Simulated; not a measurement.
# MgSnNi3, a composed functional: a self-consistent calculation at fixed positions

Program: an electronic-structure code (development build), plane waves with its own PAW datasets. The cell is a known structure type with other elements put in, at an estimated volume. It was generated, and needn't be a real material.

## Input

Lengths are in Å, energies in eV and positions fractional. Keys for the starting density, mixing and convergence are left out.

```yaml
crystal:
  lattice:
    - [4.146257, 0.0, 0.0]
    - [0.0, 4.146257, 0.0]
    - [0.0, 0.0, 4.146257]
  atoms:
    - { symbol: Mg, position: [0.0, 0.0, 0.0] }
    - { symbol: Sn, position: [0.5, 0.5, 0.5] }
    - { symbol: Ni, position: [0.0, 0.5, 0.5] }
    - { symbol: Ni, position: [0.5, 0.0, 0.5] }
    - { symbol: Ni, position: [0.5, 0.5, 0.0] }
kpoints:
  mp_grid: { grid: [4, 4, 4], shift: [0.0, 0.0, 0.0] }
magnetization:
  spin_polarized: false
scf:
  occupations: { method: gaussian, width: 0.034 }
  lower_state_search: "off"
hamiltonian:
  pseudopotentials: { kind: paw }
  xc: { exchange: r2scan, correlation: pbesol }
basis:
  ecutwfc: 500
```

## Result

- Free energy: -25518.1465 eV per cell, -5103.6293 eV per atom (its zero depends on the PAW datasets)
- Energy extrapolated to zero smearing: -25518.1439 eV per cell
- Valence electrons: 78
- k-points at the start of the run: 10
- Spin: not polarised

Electrons near each atom are the smooth valence density's integral over a sphere (radii in Å: Mg 1.40, Sn 1.40, Ni 1.38). The spheres may overlap, only waves up to 11 Å⁻¹ are summed, and the values aren't ionic charges.

| Atom | Electrons |
|---|---|
| Mg 1 | 8.86 |
| Sn 2 | 14.29 |
| Ni 3 | 18.40 |
| Ni 4 | 18.40 |
| Ni 5 | 18.40 |

Long-wave Fourier components of the smooth valence density, as its integral over the cell times exp(-iG·r), in electrons:

| h k l | d, Å | Re | Im |
|---|---|---|---|
| 0 0 1 | 4.146 | -17.7 | 0.00 |
| 0 1 0 | 4.146 | -17.7 | 0.00 |
| 1 0 0 | 4.146 | -17.7 | 0.00 |
| 0 1 1 | 2.932 | 1.41 | 0.00 |
| 0 1 -1 | 2.932 | 1.41 | 0.00 |
| 1 0 1 | 2.932 | 1.41 | 0.00 |
| 1 0 -1 | 2.932 | 1.41 | 0.00 |
| 1 1 0 | 2.932 | 1.41 | 0.00 |
| 1 -1 0 | 2.932 | 1.41 | 0.00 |
| 1 1 1 | 2.394 | 35.9 | 0.00 |
| 1 1 -1 | 2.394 | 35.9 | 0.00 |
| 1 -1 1 | 2.394 | 35.9 | 0.00 |
| 1 -1 -1 | 2.394 | 35.9 | 0.00 |
| 0 0 2 | 2.073 | 43.9 | 0.00 |

This state isn't known to be the ground state.
